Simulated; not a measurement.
# Fe2O2Cl2, r2SCAN: a self-consistent calculation at fixed positions

Program: an electronic-structure code (development build), plane waves with its own PAW datasets. The cell is a known structure type with other elements put in, at an estimated volume. It was generated, and needn't be a real material.

## Input

Lengths are in Å, energies in eV and positions fractional. Keys for the starting density, mixing and convergence are left out.

```yaml
crystal:
  lattice:
    - [3.634191, 0.0, 0.0]
    - [0.0, 3.634191, 0.0]
    - [0.0, 0.0, 6.109316]
  atoms:
    - { symbol: Fe, position: [0.0, 0.5, 0.18] }
    - { symbol: Fe, position: [0.5, 0.0, 0.82] }
    - { symbol: O, position: [0.0, 0.0, 0.0] }
    - { symbol: O, position: [0.5, 0.5, 0.0] }
    - { symbol: Cl, position: [0.0, 0.5, 0.64] }
    - { symbol: Cl, position: [0.5, 0.0, 0.36] }
kpoints:
  mp_grid: { grid: [5, 5, 3], shift: [0.0, 0.0, 0.0] }
magnetization:
  spin_polarized: false
scf:
  occupations: { method: tetrahedron }
  lower_state_search: "off"
hamiltonian:
  pseudopotentials: { kind: paw }
  xc: r2scan
basis:
  ecutwfc: 500
```

## Result

- Free energy: -12270.5673 eV per cell, -2045.0946 eV per atom (its zero depends on the PAW datasets)
- Valence electrons: 58
- k-points at the start of the run: 12
- Spin: not polarised

Electrons near each atom are the smooth valence density's integral over a sphere (radii in Å: Fe 1.40, O 0.95, Cl 1.28). The spheres may overlap, only waves up to 11 Å⁻¹ are summed, and the values aren't ionic charges.

| Atom | Electrons |
|---|---|
| Fe 1 | 15.21 |
| Fe 2 | 15.21 |
| O 3 | 5.52 |
| O 4 | 5.52 |
| Cl 5 | 6.19 |
| Cl 6 | 6.19 |

Long-wave Fourier components of the smooth valence density, as its integral over the cell times exp(-iG·r), in electrons:

| h k l | d, Å | Re | Im |
|---|---|---|---|
| 0 0 1 | 6.109 | 15.9 | 0.00 |
| 0 1 1 | 3.123 | 0.00 | 15.1 |
| 0 1 -1 | 3.123 | 0.00 | -15.1 |
| 1 0 1 | 3.123 | 0.00 | -15.1 |
| 1 0 -1 | 3.123 | 0.00 | 15.1 |
| 0 0 2 | 3.055 | -6.83 | 0.00 |
| 1 1 0 | 2.570 | -18.2 | 0.00 |
| 1 -1 0 | 2.570 | -18.2 | 0.00 |
| 1 1 1 | 2.369 | 1.84 | 0.00 |
| 1 1 -1 | 2.369 | 1.84 | 0.00 |
| 1 -1 1 | 2.369 | 1.84 | 0.00 |
| 1 -1 -1 | 2.369 | 1.84 | 0.00 |
| 0 1 2 | 2.338 | 0.00 | 19.2 |
| 0 1 -2 | 2.338 | 0.00 | -19.2 |

This state isn't known to be the ground state.
